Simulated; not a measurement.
# K4V2As4, PBE0: a self-consistent calculation at fixed positions

Program: an electronic-structure code (development build), plane waves with its own PAW datasets. The cell is a known structure type with other elements put in, then strained and with its atoms displaced. It was generated, and needn't be a real material.

## Input

Lengths are in Å, energies in eV and positions fractional. Keys for the starting density, mixing and convergence are left out.

```yaml
crystal:
  lattice:
    - [-0.075016, -0.05818, 6.761752]
    - [6.580385, -3.76592, 3.33596]
    - [6.412904, 3.307287, -3.488237]
  atoms:
    - { symbol: K, position: [0.304374, 0.056501, 0.631407] }
    - { symbol: K, position: [0.63295, 0.0121, 0.298613] }
    - { symbol: K, position: [0.141507, 0.700526, 0.978407] }
    - { symbol: K, position: [0.84001, 0.261115, 0.010366] }
    - { symbol: V, position: [0.319476, 0.463649, 0.547514] }
    - { symbol: V, position: [0.772089, 0.484791, 0.547126] }
    - { symbol: As, position: [0.300826, 0.797293, 0.445278] }
    - { symbol: As, position: [0.722941, 0.214336, 0.611795] }
    - { symbol: As, position: [0.242287, 0.406439, 0.787742] }
    - { symbol: As, position: [0.804271, 0.554419, 0.211789] }
kpoints:
  mp_grid: { grid: [2, 2, 2], shift: [0, 0, 0] }
magnetization:
  spin_polarized: false
scf:
  occupations: { method: gaussian, width: 0.028 }
hamiltonian:
  pseudopotentials: { kind: paw }
  xc: pbe0
basis:
  ecutwfc: 420
```

## Result

The hybrid ran on the mesh above. Its free energy and density were then corrected to a 4×3×3 mesh, by adding the change that a PBE run showed between the two meshes.

- Free energy: -31408.9121 eV per cell, -3140.8912 eV per atom (its zero depends on the PAW datasets)
- Valence electrons: 122
- k-points at the start of the run: 8
- Spin: not polarised

Electrons near each atom are the smooth valence density's integral over a sphere (radii in Å: K 1.40, V 1.40, As 1.40). The spheres may overlap, only waves up to 11 Å⁻¹ are summed, and the values aren't ionic charges.

| Atom | Electrons |
|---|---|
| K 1 | 7.88 |
| K 2 | 7.83 |
| K 3 | 7.83 |
| K 4 | 7.92 |
| V 5 | 12.19 |
| V 6 | 11.90 |
| As 7 | 13.99 |
| As 8 | 14.26 |
| As 9 | 14.33 |
| As 10 | 13.88 |

Long-wave Fourier components of the smooth valence density, as its integral over the cell times exp(-iG·r), in electrons:

| h k l | d, Å | Re | Im |
|---|---|---|---|
| 0 1 1 | 6.484 | 26.0 | -4.55 |
| 0 1 0 | 6.349 | -28.1 | -10.4 |
| 1 0 -1 | 6.053 | -2.10 | 6.09 |
| 0 0 1 | 5.988 | -30.9 | 9.70 |
| 1 1 0 | 5.936 | 9.63 | -0.56 |
| 1 1 -1 | 4.909 | 6.60 | 1.04 |
| 1 0 0 | 4.818 | -3.31 | -0.28 |
| 1 -1 -1 | 3.994 | 20.2 | -3.13 |
| 1 2 0 | 3.975 | 18.4 | -1.38 |
| 1 0 -2 | 3.855 | -21.7 | -7.95 |
| 0 2 1 | 3.799 | -23.6 | -12.1 |
| 1 1 1 | 3.752 | -25.9 | 11.7 |
| 1 -1 -2 | 3.681 | -2.43 | -3.21 |
| 1 2 1 | 3.603 | 10.8 | -0.37 |

This state isn't known to be the ground state.
